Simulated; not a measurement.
# Zn2Mo2N4, PBE with spin-orbit coupling: a self-consistent calculation at fixed positions

Program: an electronic-structure code (development build), plane waves with its own PAW datasets. The cell is a known structure type with other elements put in, at an estimated volume. It was generated, and needn't be a real material.

## Input

Lengths are in Å, energies in eV and positions fractional. Keys for the starting density, mixing and convergence are left out.

```yaml
crystal:
  lattice:
    - [2.876255, 0.0, 0.0]
    - [-1.438123, 2.490915, 0.0]
    - [0.0, 0.0, 10.425046]
  atoms:
    - { symbol: Zn, position: [0.0, 0.0, 0.0] }
    - { symbol: Zn, position: [0.0, 0.0, 0.5] }
    - { symbol: Mo, position: [0.33333, 0.66667, 0.75], spin: 2, spin_axis: [0.0, 0.0, 1.0] }
    - { symbol: Mo, position: [0.66666, 0.33333, 0.25], spin: 2, spin_axis: [0.0, 0.0, 1.0] }
    - { symbol: "N", position: [0.33333, 0.66667, 0.1384] }
    - { symbol: "N", position: [0.66666, 0.33333, 0.6384] }
    - { symbol: "N", position: [0.33333, 0.66667, 0.3616] }
    - { symbol: "N", position: [0.66667, 0.33334, 0.8616] }
kpoints:
  mp_grid: { grid: [7, 7, 2], shift: [0.0, 0.0, 0.5] }
magnetization:
  noncollinear: true
  spin_orbit: true
scf:
  occupations: { method: fermi_dirac }
hamiltonian:
  pseudopotentials: { kind: paw_fr }
  xc: pbe
basis:
  ecutwfc: 420
```

## Result

- Free energy: -18089.4711 eV per cell, -2261.1839 eV per atom (its zero depends on the PAW datasets)
- Energy extrapolated to zero smearing: -18089.4652 eV per cell
- Valence electrons: 72
- k-points at the start of the run: 8
- Spin: spinor wavefunctions, with every site's spin moment under 0.01 μB

Electrons near each atom are the smooth valence density's integral over a sphere (radii in Å: Zn 1.40, Mo 1.40, N 1.02). The spheres may overlap, only waves up to 11 Å⁻¹ are summed, and the values aren't ionic charges.

| Atom | Electrons |
|---|---|
| Zn 1 | 11.57 |
| Zn 2 | 11.57 |
| Mo 3 | 13.73 |
| Mo 4 | 13.73 |
| N 5 | 5.15 |
| N 6 | 5.15 |
| N 7 | 5.15 |
| N 8 | 5.15 |

Long-wave Fourier components of the smooth valence density, as the integral over the cell of the density times exp(-iG·r), in electrons:

| h k l | d, Å | Re | Im |
|---|---|---|---|
| 0 0 2 | 5.213 | -4.55 | 0.00 |
| 0 0 4 | 2.606 | 17.3 | 0.00 |
| 0 1 0 | 2.491 | 3.17 | 0.00 |
| 1 0 0 | 2.491 | 3.17 | 0.00 |
| 1 -1 0 | 2.491 | 3.17 | 0.00 |
| 1 0 1 | 2.423 | 2.94 | 0.00 |
| 1 0 -1 | 2.423 | -2.94 | 0.00 |
| 0 1 1 | 2.423 | -2.94 | 0.00 |
| 0 1 -1 | 2.423 | 2.94 | 0.00 |
| 1 -1 1 | 2.423 | -2.94 | 0.00 |
| 1 -1 -1 | 2.423 | 2.94 | 0.00 |
| 0 1 2 | 2.248 | 20.2 | 0.00 |
| 0 1 -2 | 2.248 | 20.2 | 0.00 |
| 1 0 2 | 2.248 | 20.2 | 0.00 |

This state isn't known to be the ground state.
